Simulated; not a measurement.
# Ca4Au4Pb2, PBE: a self-consistent calculation at fixed positions

Program: an electronic-structure code (development build), plane waves with its own PAW datasets. The cell is strained, with displaced atoms. It was generated, and needn't be a real material.

## Input

Lengths are in Å, energies in eV and positions fractional. Keys for the starting density, mixing and convergence are left out.

```yaml
crystal:
  lattice:
    - [8.147509, 0.037835, 0.106026]
    - [0.037835, 8.178137, -0.219259]
    - [0.050459, -0.104349, 4.011713]
  atoms:
    - { symbol: Ca, position: [0.1856, 0.686511, 0.521581] }
    - { symbol: Ca, position: [0.316078, 0.172618, 0.464035] }
    - { symbol: Ca, position: [0.83365, 0.32549, 0.523412] }
    - { symbol: Ca, position: [0.667675, 0.835004, 0.504664] }
    - { symbol: Au, position: [0.618858, 0.119494, 0.993193] }
    - { symbol: Au, position: [0.890154, 0.605321, 0.96958] }
    - { symbol: Au, position: [0.373311, 0.863161, 0.973308] }
    - { symbol: Au, position: [0.136323, 0.386059, 0.973139] }
    - { symbol: Pb, position: [0.979066, 0.010175, 0.01736] }
    - { symbol: Pb, position: [0.504543, 0.492371, 0.009407] }
kpoints:
  mp_grid: { grid: [3, 3, 5], shift: [0.5, 0.5, 0.0] }
magnetization:
  spin_polarized: false
scf:
  occupations: { method: methfessel_paxton, width: 0.0845 }
  lower_state_search: "off"
hamiltonian:
  pseudopotentials: { kind: paw }
  xc: pbe
basis:
  ecutwfc: 420
```

## Result

- Free energy: -83683.9434 eV per cell, -8368.3943 eV per atom (its zero depends on the PAW datasets)
- Energy extrapolated to zero smearing: -83683.9429 eV per cell
- Valence electrons: 144
- k-points at the start of the run: 23
- Spin: not polarised

Electrons near each atom are the smooth valence density's integral over a sphere (radii in Å: Ca 1.40, Au 1.40, Pb 1.40). The spheres may overlap, only waves up to 11 Å⁻¹ are summed, and the values aren't ionic charges.

| Atom | Electrons |
|---|---|
| Ca 1 | 8.45 |
| Ca 2 | 8.40 |
| Ca 3 | 8.42 |
| Ca 4 | 8.40 |
| Au 5 | 17.83 |
| Au 6 | 17.84 |
| Au 7 | 17.85 |
| Au 8 | 17.86 |
| Pb 9 | 11.99 |
| Pb 10 | 11.97 |

Long-wave Fourier components of the smooth valence density, as its integral over the cell times exp(-iG·r), in electrons:

| h k l | d, Å | Re | Im |
|---|---|---|---|
| 0 1 0 | 8.169 | -1.66 | -0.75 |
| 1 0 0 | 8.145 | -0.24 | -1.62 |
| 1 1 0 | 5.798 | -15.9 | 1.43 |
| 1 -1 0 | 5.739 | -21.0 | 3.80 |
| 0 2 0 | 4.085 | 7.59 | 0.87 |
| 2 0 0 | 4.073 | 4.11 | 2.07 |
| 0 0 1 | 4.006 | 48.9 | 7.23 |
| 0 1 -1 | 3.675 | 0.10 | 2.78 |
| 1 2 0 | 3.666 | 22.8 | 3.17 |
| 2 1 0 | 3.660 | -19.0 | 0.75 |
| 1 -2 0 | 3.636 | -15.2 | 8.36 |
| 1 0 1 | 3.633 | -0.44 | 2.29 |
| 2 -1 0 | 3.630 | 17.4 | -0.65 |
| 1 0 -1 | 3.559 | -0.33 | -2.39 |

This state isn't known to be the ground state.
